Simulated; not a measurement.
# BTi, r2SCAN: a self-consistent calculation at fixed positions

Program: an electronic-structure code (development build), plane waves with its own PAW datasets. The system is an isolated atom, molecule or cluster in a periodic box.

## Input

Lengths are in Å, energies in eV and positions fractional. Keys for the starting density, mixing and convergence are left out.

```yaml
crystal:
  lattice:
    - [10.365733, 0.0, 0.0]
    - [0.0, 11.117577, 0.0]
    - [0.0, 0.0, 11.503191]
  atoms:
    - { symbol: B, position: [0.128918, 0.549407, 0.049796] }
    - { symbol: Ti, position: [0.135939, 0.390278, 0.23493] }
kpoints:
  mp_grid: { grid: [1, 1, 1], shift: [0.0, 0.0, 0.0] }
magnetization:
  spin_polarized: false
scf:
  occupations: { method: fermi_dirac, width: 0.0165 }
  lower_state_search: "off"
hamiltonian:
  pseudopotentials: { kind: paw }
  xc: r2scan
basis:
  ecutwfc: 500
```

## Result

- Free energy: -2649.4994 eV per cell, -1324.7497 eV per atom (its zero depends on the PAW datasets)
- Energy extrapolated to zero smearing: -2649.4809 eV per cell
- Valence electrons: 15
- k-points at the start of the run: 1
- Spin: not polarised

Electrons near each atom are the smooth valence density's integral over a sphere (radii in Å: B 1.15, Ti 1.40). The spheres may overlap, only waves up to 11 Å⁻¹ are summed, and the values aren't ionic charges.

| Atom | Electrons |
|---|---|
| B 1 | 1.92 |
| Ti 2 | 10.38 |

Long-wave Fourier components of the smooth valence density, as its integral over the cell times exp(-iG·r), in electrons:

| h k l | d, Å | Re | Im |
|---|---|---|---|
| 0 0 1 | 11.503 | 3.91 | -12.1 |
| 0 1 0 | 11.118 | -11.5 | -6.23 |
| 1 0 0 | 10.366 | 9.36 | -10.6 |
| 0 1 1 | 7.994 | -9.87 | 9.26 |
| 0 1 -1 | 7.994 | 3.22 | -8.93 |
| 1 0 1 | 7.700 | -6.18 | -10.2 |
| 1 0 -1 | 7.700 | 11.1 | 4.93 |
| 1 1 0 | 7.582 | -11.7 | 4.20 |
| 1 -1 0 | 7.582 | -2.68 | 12.0 |
| 1 1 1 | 6.330 | 0.36 | 12.8 |
| 1 1 -1 | 6.330 | -4.41 | -8.07 |
| 1 -1 1 | 6.330 | 8.43 | 3.12 |
| 1 -1 -1 | 6.330 | -12.8 | 1.16 |
| 0 0 2 | 5.752 | -7.86 | -3.34 |

This state isn't known to be the ground state.
